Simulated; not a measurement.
# EuReO6Ba2, r2SCAN +U: a self-consistent calculation at fixed positions

Program: an electronic-structure code (development build), plane waves with its own PAW datasets. The cell is strained, with displaced atoms. It was generated, and needn't be a real material.

## Input

Lengths are in Å, energies in eV and positions fractional. Keys for the starting density, mixing and convergence are left out.

```yaml
crystal:
  lattice:
    - [0.004109, 4.239456, 4.235715]
    - [4.230267, 0.005938, 4.233887]
    - [4.230289, 4.237649, 0.005916]
  atoms:
    - { symbol: Eu, position: [0.486613, 0.510547, 0.514956], spin: 7.0 }
    - { symbol: Re, position: [0.975531, 0.016247, 0.018293], spin: 2.0 }
    - { symbol: O, position: [0.755882, 0.269771, 0.237185] }
    - { symbol: O, position: [0.238218, 0.736691, 0.276473] }
    - { symbol: O, position: [0.249546, 0.748013, 0.754714] }
    - { symbol: O, position: [0.775724, 0.248336, 0.742186] }
    - { symbol: O, position: [0.268321, 0.258489, 0.732751] }
    - { symbol: O, position: [0.775087, 0.757512, 0.236146] }
    - { symbol: Ba, position: [0.233865, 0.285784, 0.255851] }
    - { symbol: Ba, position: [0.733797, 0.766916, 0.731181] }
kpoints:
  mp_grid: { grid: [4, 4, 4], shift: [0.0, 0.0, 0.0] }
magnetization:
  spin_polarized: true
scf:
  occupations: { method: fermi_dirac }
hamiltonian:
  pseudopotentials: { kind: paw }
  xc: r2scan
  hubbard:
    projectors: all-electron-ortho-atomic
    sites:
      - { species: Eu, l: f, u_eff: 3.67 }
      - { species: Re, l: d, u_eff: 2.65 }
    double_counting: amf
basis:
  ecutwfc: 500
```

## Result

- Free energy: -35013.6578 eV per cell, -3501.3658 eV per atom (its zero depends on the PAW datasets)
- Energy extrapolated to zero smearing: -35013.6555 eV per cell
- Valence electrons: 88
- k-points at the start of the run: 36
- Spin: collinear
- Total spin moment of the cell: about 2.0 μB

Electrons near each atom are the smooth valence density's integral over a sphere (radii in Å: Eu 1.40, Re 1.40, O 0.95, Ba 1.40). The spheres may overlap, only waves up to 11 Å⁻¹ are summed, and the values aren't ionic charges. The spin moments are the program's own, from other spheres that don't overlap.

| Atom | Electrons | Spin moment, μB |
|---|---|---|
| Eu 1 | 15.48 | -0.01 |
| Re 2 | 13.56 | 0.84 |
| O 3 | 5.72 | 0.10 |
| O 4 | 5.72 | 0.07 |
| O 5 | 5.73 | 0.03 |
| O 6 | 5.72 | 0.12 |
| O 7 | 5.73 | 0.03 |
| O 8 | 5.73 | 0.10 |
| Ba 9 | 7.36 | 0.00 |
| Ba 10 | 7.35 | 0.00 |

Long-wave Fourier components of the smooth valence density, as the integral over the cell of the density times exp(-iG·r), in electrons:

| h k l | d, Å | Re | Im |
|---|---|---|---|
| 1 1 1 | 4.893 | 0.40 | 0.18 |
| 1 0 0 | 4.886 | -0.14 | 0.39 |
| 0 0 1 | 4.884 | -3.50 | 0.04 |
| 0 1 0 | 4.884 | -3.75 | -0.12 |
| 1 0 1 | 4.236 | 22.5 | -0.53 |
| 1 1 0 | 4.232 | 22.5 | 2.72 |
| 0 1 1 | 4.228 | 22.2 | -2.15 |
| 2 1 1 | 2.996 | 15.5 | 3.67 |
| 1 1 2 | 2.994 | 14.9 | -1.62 |
| 1 2 1 | 2.993 | 15.0 | -1.83 |
| 0 1 -1 | 2.991 | 15.3 | -1.37 |
| 1 -1 0 | 2.991 | 14.7 | 4.95 |
| 1 0 -1 | 2.990 | 14.8 | 6.89 |
| 2 1 2 | 2.556 | -2.53 | 0.47 |

A later search on this cell and these settings reached a lower state, so the state above isn't the ground state.
